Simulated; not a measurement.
# Ir6Hf2B8, PBE: a self-consistent calculation at fixed positions

Program: an electronic-structure code (development build), plane waves with its own PAW datasets. The cell matches entry 2105436 of the Crystallography Open Database, at 1.042 times its volume per atom.

## Input

Lengths are in Å, energies in eV and positions fractional. Keys for the starting density, mixing and convergence are left out.

```yaml
crystal:
  lattice:
    - [7.651169, 0.0, 0.0]
    - [-3.825585, 6.626107, 0.0]
    - [0.0, 0.0, 3.534662]
  atoms:
    - { symbol: Ir, position: [0.0734, 0.3285, 0.25] }
    - { symbol: Ir, position: [0.7449, 0.0734, 0.75] }
    - { symbol: Ir, position: [0.6715, 0.7449, 0.25] }
    - { symbol: Ir, position: [0.9266, 0.6715, 0.75] }
    - { symbol: Ir, position: [0.2551, 0.9266, 0.25] }
    - { symbol: Ir, position: [0.3285, 0.2551, 0.75] }
    - { symbol: Hf, position: [0.3333, 0.6667, 0.75] }
    - { symbol: Hf, position: [0.6666, 0.3333, 0.25] }
    - { symbol: B, position: [0.0, 0.0, 0.0] }
    - { symbol: B, position: [0.0, 0.0, 0.5] }
    - { symbol: B, position: [0.395, 0.439, 0.25] }
    - { symbol: B, position: [0.956, 0.395, 0.75] }
    - { symbol: B, position: [0.561, 0.956, 0.25] }
    - { symbol: B, position: [0.605, 0.561, 0.75] }
    - { symbol: B, position: [0.044, 0.605, 0.25] }
    - { symbol: B, position: [0.439, 0.044, 0.75] }
kpoints:
  mp_grid: { grid: [3, 3, 5], shift: [0.0, 0.0, 0.5] }
magnetization:
  spin_polarized: false
scf:
  occupations: { method: fermi_dirac }
  lower_state_search: "off"
hamiltonian:
  pseudopotentials: { kind: paw }
  xc: pbe
basis:
  ecutwfc: 420
```

## Result

- Free energy: -104310.0083 eV per cell, -6519.3755 eV per atom (its zero depends on the PAW datasets)
- Energy extrapolated to zero smearing: -104309.9373 eV per cell
- Valence electrons: 178
- k-points at the start of the run: 15
- Spin: not polarised

Electrons near each atom are the smooth valence density's integral over a sphere (radii in Å: Ir 1.40, Hf 1.40, B 1.15). The spheres may overlap, only waves up to 11 Å⁻¹ are summed, and the values aren't ionic charges.

| Atom | Electrons |
|---|---|
| Ir 1 | 16.38 |
| Ir 2 | 16.38 |
| Ir 3 | 16.38 |
| Ir 4 | 16.38 |
| Ir 5 | 16.38 |
| Ir 6 | 16.38 |
| Hf 7 | 24.06 |
| Hf 8 | 24.06 |
| B 9 | 3.05 |
| B 10 | 3.05 |
| B 11 | 3.17 |
| B 12 | 3.17 |
| B 13 | 3.17 |
| B 14 | 3.17 |
| B 15 | 3.17 |
| B 16 | 3.17 |

Long-wave Fourier components of the smooth valence density, as its integral over the cell times exp(-iG·r), in electrons:

| h k l | d, Å | Re | Im |
|---|---|---|---|
| 1 -1 0 | 6.626 | -10.6 | -0.01 |
| 0 1 0 | 6.626 | -10.6 | 0.00 |
| 1 0 0 | 6.626 | -10.6 | -0.01 |
| 1 -2 0 | 3.826 | 8.92 | 0.01 |
| 2 -1 0 | 3.826 | 8.92 | 0.03 |
| 1 1 0 | 3.826 | 8.92 | 0.01 |
| 2 -2 0 | 3.313 | -30.2 | -0.01 |
| 0 2 0 | 3.313 | -30.2 | 0.00 |
| 2 0 0 | 3.313 | -30.2 | -0.01 |
| 1 -1 1 | 3.119 | -17.6 | -0.01 |
| 1 -1 -1 | 3.119 | 17.6 | 0.01 |
| 0 1 1 | 3.119 | -17.7 | 0.00 |
| 0 1 -1 | 3.119 | 17.7 | 0.00 |
| 1 0 1 | 3.119 | 17.6 | 0.01 |

This state isn't known to be the ground state.
